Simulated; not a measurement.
# Ba3In2O6, LDA: a self-consistent calculation at fixed positions

Program: an electronic-structure code (development build), plane waves with its own PAW datasets. The cell is strained, with displaced atoms. It was generated, and needn't be a real material.

## Input

Lengths are in Å, energies in eV and positions fractional. Keys for the starting density, mixing and convergence are left out.

```yaml
crystal:
  lattice:
    - [0.001388, 4.207694, -0.013752]
    - [4.196549, 0.001388, -0.006925]
    - [2.116918, 2.140187, -10.8962]
  atoms:
    - { symbol: Ba, position: [0.488522, 0.494541, 0.004751] }
    - { symbol: Ba, position: [0.262032, 0.28534, 0.356409] }
    - { symbol: Ba, position: [0.636905, 0.690244, 0.636642] }
    - { symbol: In, position: [0.08056, 0.121049, 0.80854] }
    - { symbol: In, position: [0.922645, 0.893274, 0.197361] }
    - { symbol: O, position: [0.624758, 0.027353, 0.810571] }
    - { symbol: O, position: [0.039101, 0.543047, 0.836269] }
    - { symbol: O, position: [0.488425, 0.855839, 0.173364] }
    - { symbol: O, position: [0.929934, 0.389275, 0.17061] }
    - { symbol: O, position: [0.226857, 0.21204, 0.599788] }
    - { symbol: O, position: [0.857774, 0.822159, 0.4033] }
kpoints:
  mp_grid: { grid: [4, 5, 2], shift: [0.0, 0.0, 0.0] }
magnetization:
  spin_polarized: false
scf:
  occupations: { method: fermi_dirac }
  lower_state_search: "off"
hamiltonian:
  pseudopotentials: { kind: paw }
  xc: lda
basis:
  ecutwfc: 420
```

## Result

- Free energy: -31591.8780 eV per cell, -2871.9889 eV per atom (its zero depends on the PAW datasets)
- Energy extrapolated to zero smearing: -31591.8664 eV per cell
- Valence electrons: 92
- k-points at the start of the run: 22
- Spin: not polarised

Electrons near each atom are the smooth valence density's integral over a sphere (radii in Å: Ba 1.40, In 1.40, O 0.95). The spheres may overlap, only waves up to 11 Å⁻¹ are summed, and the values aren't ionic charges.

| Atom | Electrons |
|---|---|
| Ba 1 | 7.41 |
| Ba 2 | 7.42 |
| Ba 3 | 7.39 |
| In 4 | 12.04 |
| In 5 | 11.91 |
| O 6 | 5.64 |
| O 7 | 5.68 |
| O 8 | 5.67 |
| O 9 | 5.64 |
| O 10 | 5.51 |
| O 11 | 5.55 |

Long-wave Fourier components of the smooth valence density, as its integral over the cell times exp(-iG·r), in electrons:

| h k l | d, Å | Re | Im |
|---|---|---|---|
| 0 0 1 | 10.886 | 6.98 | -0.43 |
| 0 0 2 | 5.443 | -21.2 | -0.50 |
| 1 0 1 | 4.136 | 6.07 | 0.10 |
| 1 0 0 | 4.126 | 11.9 | 1.31 |
| 0 1 1 | 4.123 | 6.84 | -0.13 |
| 0 1 0 | 4.118 | 8.22 | -0.21 |
| 1 0 2 | 3.650 | -8.79 | 4.84 |
| 0 1 2 | 3.638 | -7.12 | 1.77 |
| 1 0 -1 | 3.630 | -5.32 | 4.57 |
| 0 0 3 | 3.628 | -19.0 | 0.11 |
| 0 1 -1 | 3.628 | -12.0 | 0.71 |
| 1 0 3 | 3.036 | -14.8 | -5.68 |
| 0 1 3 | 3.027 | -13.8 | -3.44 |
| 0 1 -2 | 3.017 | -16.5 | -1.54 |

This state isn't known to be the ground state.
